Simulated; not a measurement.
# Cl3CsPb, PBE: a self-consistent calculation at fixed positions

Program: an electronic-structure code (development build), plane waves with its own PAW datasets. The cell is strained, with displaced atoms. It was generated, and needn't be a real material.

## Input

Lengths are in Å, energies in eV and positions fractional. Keys for the starting density, mixing and convergence are left out.

```yaml
crystal:
  lattice:
    - [5.654177, -0.068782, 0.081144]
    - [-0.068782, 5.574309, 0.052028]
    - [0.081144, 0.052028, 5.623769]
  atoms:
    - { symbol: Cl, position: [0.998431, 0.498005, 0.508447] }
    - { symbol: Cl, position: [0.496094, 0.002012, 0.500349] }
    - { symbol: Cl, position: [0.494642, 0.507408, 0.0039] }
    - { symbol: Cs, position: [0.997818, 0.996322, 0.015172] }
    - { symbol: Pb, position: [0.501503, 0.501447, 0.501598] }
kpoints:
  mp_grid: { grid: [3, 3, 3], shift: [0.5, 0.5, 0.0] }
magnetization:
  spin_polarized: false
scf:
  occupations: { method: fermi_dirac }
  lower_state_search: "off"
hamiltonian:
  pseudopotentials: { kind: paw }
  xc: pbe
basis:
  ecutwfc: 420
```

## Result

- Free energy: -20823.2452 eV per cell, -4164.6490 eV per atom (its zero depends on the PAW datasets)
- Energy extrapolated to zero smearing: -20823.2452 eV per cell
- Valence electrons: 44
- k-points at the start of the run: 14
- Spin: not polarised

Electrons near each atom are the smooth valence density's integral over a sphere (radii in Å: Cl 1.28, Cs 1.40, Pb 1.40). The spheres may overlap, only waves up to 11 Å⁻¹ are summed, and the values aren't ionic charges.

| Atom | Electrons |
|---|---|
| Cl 1 | 6.21 |
| Cl 2 | 6.22 |
| Cl 3 | 6.20 |
| Cs 4 | 6.67 |
| Pb 5 | 11.85 |

Long-wave Fourier components of the smooth valence density, as its integral over the cell times exp(-iG·r), in electrons:

| h k l | d, Å | Re | Im |
|---|---|---|---|
| 1 0 0 | 5.651 | -10.8 | -0.09 |
| 0 0 1 | 5.621 | -10.8 | -0.30 |
| 0 1 0 | 5.572 | -10.8 | 0.37 |
| 1 0 1 | 4.045 | 9.24 | -0.29 |
| 1 -1 0 | 4.018 | 9.18 | 0.17 |
| 0 1 1 | 3.996 | 9.16 | -0.29 |
| 1 0 -1 | 3.929 | 9.04 | 0.05 |
| 0 1 -1 | 3.920 | 8.99 | 1.02 |
| 1 1 0 | 3.919 | 9.02 | -0.23 |
| 1 -1 1 | 3.280 | 7.35 | -0.14 |
| 1 1 1 | 3.267 | 7.32 | -0.20 |
| 1 -1 -1 | 3.258 | 7.25 | 0.99 |
| 1 1 -1 | 3.165 | 6.83 | 0.89 |
| 2 0 0 | 2.826 | 19.3 | 0.38 |

This state isn't known to be the ground state.
